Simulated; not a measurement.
# Si4Ir4Ca3, r2SCAN with spin-orbit coupling: a self-consistent calculation at fixed positions

Program: an electronic-structure code (development build), plane waves with its own PAW datasets. The cell is strained, with displaced atoms. It was generated, and needn't be a real material.

## Input

Lengths are in Å, energies in eV and positions fractional. Keys for the starting density, mixing and convergence are left out.

```yaml
crystal:
  lattice:
    - [-3.830177, 3.730091, 3.693969]
    - [3.847252, -3.642961, 3.623913]
    - [3.834792, 3.647575, -3.606839]
  atoms:
    - { symbol: Si, position: [0.623877, 0.622719, 0.626009] }
    - { symbol: Si, position: [0.352924, 0.983564, 0.984721] }
    - { symbol: Si, position: [0.013447, 0.998763, 0.376408] }
    - { symbol: Si, position: [0.997796, 0.362806, 0.996905] }
    - { symbol: Ir, position: [0.268814, 0.265898, 0.258184] }
    - { symbol: Ir, position: [0.716837, 0.989531, 0.008776] }
    - { symbol: Ir, position: [0.00173, 0.017891, 0.716595] }
    - { symbol: Ir, position: [0.006754, 0.73758, 0.002968] }
    - { symbol: Ca, position: [0.988579, 0.49807, 0.491723] }
    - { symbol: Ca, position: [0.497166, 0.998344, 0.507449] }
    - { symbol: Ca, position: [0.519024, 0.487471, 0.99384] }
kpoints:
  mp_grid: { grid: [4, 4, 4], shift: [0.0, 0.0, 0.5] }
magnetization:
  noncollinear: true
  spin_orbit: true
scf:
  occupations: { method: fermi_dirac }
hamiltonian:
  pseudopotentials: { kind: paw_fr }
  xc: r2scan
basis:
  ecutwfc: 500
```

## Result

- Free energy: -55724.3671 eV per cell, -5065.8516 eV per atom (its zero depends on the PAW datasets)
- Energy extrapolated to zero smearing: -55724.2951 eV per cell
- Valence electrons: 114
- k-points at the start of the run: 32
- Spin: spinor wavefunctions, with every site's spin moment under 0.01 μB

Electrons near each atom are the smooth valence density's integral over a sphere (radii in Å: Si 1.40, Ir 1.40, Ca 1.40). The spheres may overlap, only waves up to 11 Å⁻¹ are summed, and the values aren't ionic charges.

| Atom | Electrons |
|---|---|
| Si 1 | 3.64 |
| Si 2 | 3.94 |
| Si 3 | 4.06 |
| Si 4 | 3.80 |
| Ir 5 | 16.28 |
| Ir 6 | 16.21 |
| Ir 7 | 16.31 |
| Ir 8 | 16.31 |
| Ca 9 | 8.43 |
| Ca 10 | 8.49 |
| Ca 11 | 8.52 |

Long-wave Fourier components of the smooth valence density, as its integral over the cell times exp(-iG·r), in electrons:

| h k l | d, Å | Re | Im |
|---|---|---|---|
| 0 0 1 | 5.324 | 18.4 | -0.76 |
| 1 -1 0 | 5.317 | 18.3 | -1.12 |
| 0 1 0 | 5.310 | 19.6 | -1.15 |
| 1 0 -1 | 5.286 | 15.5 | 0.21 |
| 1 0 0 | 5.257 | 17.7 | -0.05 |
| 0 1 -1 | 5.134 | 15.9 | 0.58 |
| 1 -1 -1 | 3.841 | 9.18 | -1.01 |
| 1 -1 1 | 3.688 | 7.27 | -1.01 |
| 1 1 -1 | 3.658 | 4.40 | 0.17 |
| 0 1 1 | 3.107 | -7.83 | 19.6 |
| 2 -1 -1 | 3.095 | -7.85 | -20.4 |
| 1 -2 0 | 3.079 | -8.05 | 23.8 |
| 1 0 -2 | 3.072 | -8.40 | 21.8 |
| 1 0 1 | 3.055 | -9.59 | 18.0 |

This state isn't known to be the ground state.
